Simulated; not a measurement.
# Ir4Sm5Si4La, a composed functional: a self-consistent calculation at fixed positions

Program: an electronic-structure code (development build), plane waves with its own PAW datasets. The cell is a crystal's, with a point defect. It was generated, and needn't be a real material.

## Input

Lengths are in Å, energies in eV and positions fractional. Keys for the starting density, mixing and convergence are left out.

```yaml
crystal:
  lattice:
    - [4.10573, -0.015335, -0.042482]
    - [2.07269, -5.308004, -0.005936]
    - [0.137656, 0.03836, -13.165358]
  atoms:
    - { symbol: Ir, position: [0.826509, 0.359613, 0.749828] }
    - { symbol: Ir, position: [0.173522, 0.635281, 0.248749] }
    - { symbol: Sm, position: [0.492455, 0.957449, 0.741587] }
    - { symbol: Sm, position: [0.471763, 0.034765, 0.244201] }
    - { symbol: Si, position: [0.941513, 0.117598, 0.907762] }
    - { symbol: Si, position: [0.051732, 0.878931, 0.4065] }
    - { symbol: Si, position: [0.048363, 0.899747, 0.089848] }
    - { symbol: Si, position: [0.940573, 0.131889, 0.589543] }
    - { symbol: Ir, position: [0.505122, 0.991124, 0.009842] }
    - { symbol: Ir, position: [0.475718, 0.012651, 0.505393] }
    - { symbol: Sm, position: [0.235394, 0.557852, 0.897288] }
    - { symbol: La, position: [0.768665, 0.455083, 0.394543] }
    - { symbol: Sm, position: [0.807314, 0.457505, 0.100557] }
    - { symbol: Sm, position: [0.231561, 0.537782, 0.606787] }
kpoints:
  mp_grid: { grid: [5, 4, 2], shift: [0.5, 0.0, 0.0] }
magnetization:
  spin_polarized: false
scf:
  occupations: { method: fermi_dirac }
  lower_state_search: standard
hamiltonian:
  pseudopotentials: { kind: paw }
  xc: { exchange: r2scan, correlation: pbe }
basis:
  ecutwfc: 500
```

## Result

- Free energy: -97880.1787 eV per cell, -6991.4413 eV per atom (its zero depends on the PAW datasets)
- Energy extrapolated to zero smearing: -97879.7731 eV per cell
- Valence electrons: 175
- k-points at the start of the run: 22
- Spin: not polarised

Electrons near each atom are the smooth valence density's integral over a sphere (radii in Å: Ir 1.40, Sm 1.40, Si 1.40, La 1.40). The spheres may overlap, only waves up to 11 Å⁻¹ are summed, and the values aren't ionic charges.

| Atom | Electrons |
|---|---|
| Ir 1 | 16.22 |
| Ir 2 | 16.22 |
| Sm 3 | 13.80 |
| Sm 4 | 13.81 |
| Si 5 | 3.68 |
| Si 6 | 3.72 |
| Si 7 | 3.93 |
| Si 8 | 3.93 |
| Ir 9 | 16.20 |
| Ir 10 | 16.17 |
| Sm 11 | 13.76 |
| La 12 | 8.34 |
| Sm 13 | 13.80 |
| Sm 14 | 13.81 |

Long-wave Fourier components of the smooth valence density, as its integral over the cell times exp(-iG·r), in electrons:

| h k l | d, Å | Re | Im |
|---|---|---|---|
| 0 0 1 | 13.163 | 4.34 | 2.85 |
| 0 0 2 | 6.582 | -9.17 | -10.4 |
| 0 1 0 | 5.300 | -1.16 | 1.63 |
| 0 1 -1 | 4.927 | -15.4 | 5.31 |
| 0 1 1 | 4.907 | 7.72 | -1.57 |
| 0 0 3 | 4.388 | -0.06 | 3.28 |
| 0 1 -2 | 4.140 | 15.4 | -1.14 |
| 0 1 2 | 4.116 | 10.4 | 0.52 |
| 1 1 0 | 3.838 | -25.0 | 0.60 |
| 1 0 0 | 3.818 | -20.4 | -9.16 |
| 1 1 1 | 3.702 | 5.66 | 0.30 |
| 1 0 1 | 3.688 | 0.18 | 4.40 |
| 1 1 -1 | 3.667 | -5.56 | -6.94 |
| 1 0 -1 | 3.646 | 4.55 | 6.53 |

This state isn't known to be the ground state.
